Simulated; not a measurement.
# MnLi2O2, a composed functional: a self-consistent calculation at fixed positions

Program: an electronic-structure code (development build), plane waves with its own PAW datasets. The cell is a known structure type with other elements put in, at an estimated volume. It was generated, and needn't be a real material.

## Input

Lengths are in Å, energies in eV and positions fractional. Keys for the starting density, mixing and convergence are left out.

```yaml
crystal:
  lattice:
    - [0.0, 2.92996, 0.0]
    - [3.683378, 0.0, 0.0]
    - [1.841689, 1.46498, -4.606193]
  atoms:
    - { symbol: Mn, position: [0.0, 0.0, 0.0], spin: 4.5 }
    - { symbol: Li, position: [0.265, 0.265, 0.47], spin: 0.0 }
    - { symbol: Li, position: [0.735, 0.735, 0.53], spin: 0.0 }
    - { symbol: O, position: [0.643, 0.143, 0.714], spin: 0.0 }
    - { symbol: O, position: [0.357, 0.857, 0.286], spin: 0.0 }
kpoints:
  mp_grid: { grid: [6, 5, 4], shift: [0, 0, 0] }
magnetization:
  spin_polarized: true
scf:
  occupations: { method: fermi_dirac, width: 0.0121 }
hamiltonian:
  pseudopotentials: { kind: paw }
  xc: { exchange: pbe, correlation: pbe, exx: { coeff: 0.384 } }
basis:
  ecutwfc: 420
```

## Result

- Free energy: -5446.4136 eV per cell, -1089.2827 eV per atom (its zero depends on the PAW datasets)
- Energy extrapolated to zero smearing: -5446.4136 eV per cell
- Valence electrons: 33
- k-points at the start of the run: 62
- Spin: collinear
- Total spin moment of the cell: about 5.0 μB

Electrons near each atom are the smooth valence density's integral over a sphere (radii in Å: Mn 1.40, Li 1.40, O 0.95). The spheres may overlap, only waves up to 11 Å⁻¹ are summed, and the values aren't ionic charges. The spin moments are the program's own, from other spheres that don't overlap.

| Atom | Electrons | Spin moment, μB |
|---|---|---|
| Mn 1 | 14.82 | 3.96 |
| Li 2 | 4.20 | 0.00 |
| Li 3 | 4.20 | 0.00 |
| O 4 | 5.84 | 0.11 |
| O 5 | 5.84 | 0.11 |

Long-wave Fourier components of the smooth valence density, as its integral over the cell times exp(-iG·r), in electrons:

| h k l | d, Å | Re | Im |
|---|---|---|---|
| 0 0 1 | 4.606 | 5.32 | 0.00 |
| 0 1 0 | 3.420 | 17.0 | 0.00 |
| 0 1 1 | 3.420 | 17.0 | 0.00 |
| 1 0 0 | 2.792 | 4.02 | 0.00 |
| 1 0 1 | 2.792 | 4.02 | 0.00 |
| 0 1 2 | 2.359 | 2.93 | 0.00 |
| 0 1 -1 | 2.359 | 2.93 | 0.00 |
| 0 0 2 | 2.303 | 5.12 | 0.00 |
| 1 1 1 | 2.293 | 4.66 | 0.00 |
| 1 -1 0 | 2.293 | 4.66 | 0.00 |
| 1 0 2 | 2.120 | 14.9 | 0.00 |
| 1 0 -1 | 2.120 | 14.9 | 0.00 |
| 1 1 0 | 2.053 | 6.26 | 0.00 |
| 1 1 2 | 2.053 | 6.26 | 0.00 |

This state isn't known to be the ground state.
